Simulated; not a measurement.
# Li6NCd3, a composed functional: a self-consistent calculation at fixed positions

Program: an electronic-structure code (development build), plane waves with its own PAW datasets. The cell is disordered. It was generated, and needn't be a real material.

## Input

Lengths are in Å, energies in eV and positions fractional. Keys for the starting density, mixing and convergence are left out.

```yaml
crystal:
  lattice:
    - [5.079912, -0.040052, -0.130778]
    - [-1.137993, 5.223151, -0.445721]
    - [-0.088989, 0.356765, 6.144102]
  atoms:
    - { symbol: Li, position: [0.869273, 0.230667, 0.841831] }
    - { symbol: Li, position: [0.440868, 0.87407, 0.42881] }
    - { symbol: Li, position: [0.680533, 0.856742, 0.077854] }
    - { symbol: Li, position: [0.800129, 0.767257, 0.683592] }
    - { symbol: Li, position: [0.553093, 0.356271, 0.469445] }
    - { symbol: Li, position: [0.291761, 0.907638, 0.817556] }
    - { symbol: "N", position: [0.796697, 0.510995, 0.197126] }
    - { symbol: Cd, position: [0.076211, 0.462278, 0.494524] }
    - { symbol: Cd, position: [0.170596, 0.130445, 0.177749] }
    - { symbol: Cd, position: [0.399091, 0.446673, 0.862806] }
kpoints:
  mp_grid: { grid: [4, 4, 3], shift: [0.0, 0.5, 0.5] }
magnetization:
  spin_polarized: false
scf:
  occupations: { method: methfessel_paxton, width: 0.1414 }
  lower_state_search: "off"
hamiltonian:
  pseudopotentials: { kind: paw }
  xc: { exchange: { rpbe: 0.47, slater: 0.53 }, correlation: lda }
basis:
  ecutwfc: 420
```

## Result

- Free energy: -26242.1028 eV per cell, -2624.2103 eV per atom (its zero depends on the PAW datasets)
- Energy extrapolated to zero smearing: -26242.1036 eV per cell
- Valence electrons: 83
- k-points at the start of the run: 24
- Spin: not polarised

Electrons near each atom are the smooth valence density's integral over a sphere (radii in Å: Li 1.40, N 1.02, Cd 1.40). The spheres may overlap, only waves up to 11 Å⁻¹ are summed, and the values aren't ionic charges.

| Atom | Electrons |
|---|---|
| Li 1 | 2.80 |
| Li 2 | 2.68 |
| Li 3 | 2.81 |
| Li 4 | 2.74 |
| Li 5 | 3.00 |
| Li 6 | 2.78 |
| N 7 | 4.43 |
| Cd 8 | 18.92 |
| Cd 9 | 18.86 |
| Cd 10 | 18.87 |

Long-wave Fourier components of the smooth valence density, as its integral over the cell times exp(-iG·r), in electrons:

| h k l | d, Å | Re | Im |
|---|---|---|---|
| 0 0 1 | 6.147 | 2.04 | -3.47 |
| 0 1 0 | 5.233 | -21.6 | -19.1 |
| 1 0 0 | 4.955 | 7.12 | -24.9 |
| 1 -1 0 | 4.070 | 16.5 | 7.46 |
| 0 1 -1 | 4.051 | 17.4 | 11.2 |
| 1 0 -1 | 3.949 | -12.7 | 12.4 |
| 0 1 1 | 3.921 | 4.54 | -19.6 |
| 1 0 1 | 3.772 | -17.2 | -17.3 |
| 1 -1 -1 | 3.413 | 34.4 | -4.95 |
| 1 -1 1 | 3.374 | 16.7 | -7.80 |
| 1 1 0 | 3.259 | -12.1 | -4.26 |
| 0 0 2 | 3.073 | 1.05 | 3.79 |
| 1 1 -1 | 2.943 | 35.7 | -15.4 |
| 1 1 1 | 2.820 | -6.00 | 8.40 |

This state isn't known to be the ground state.
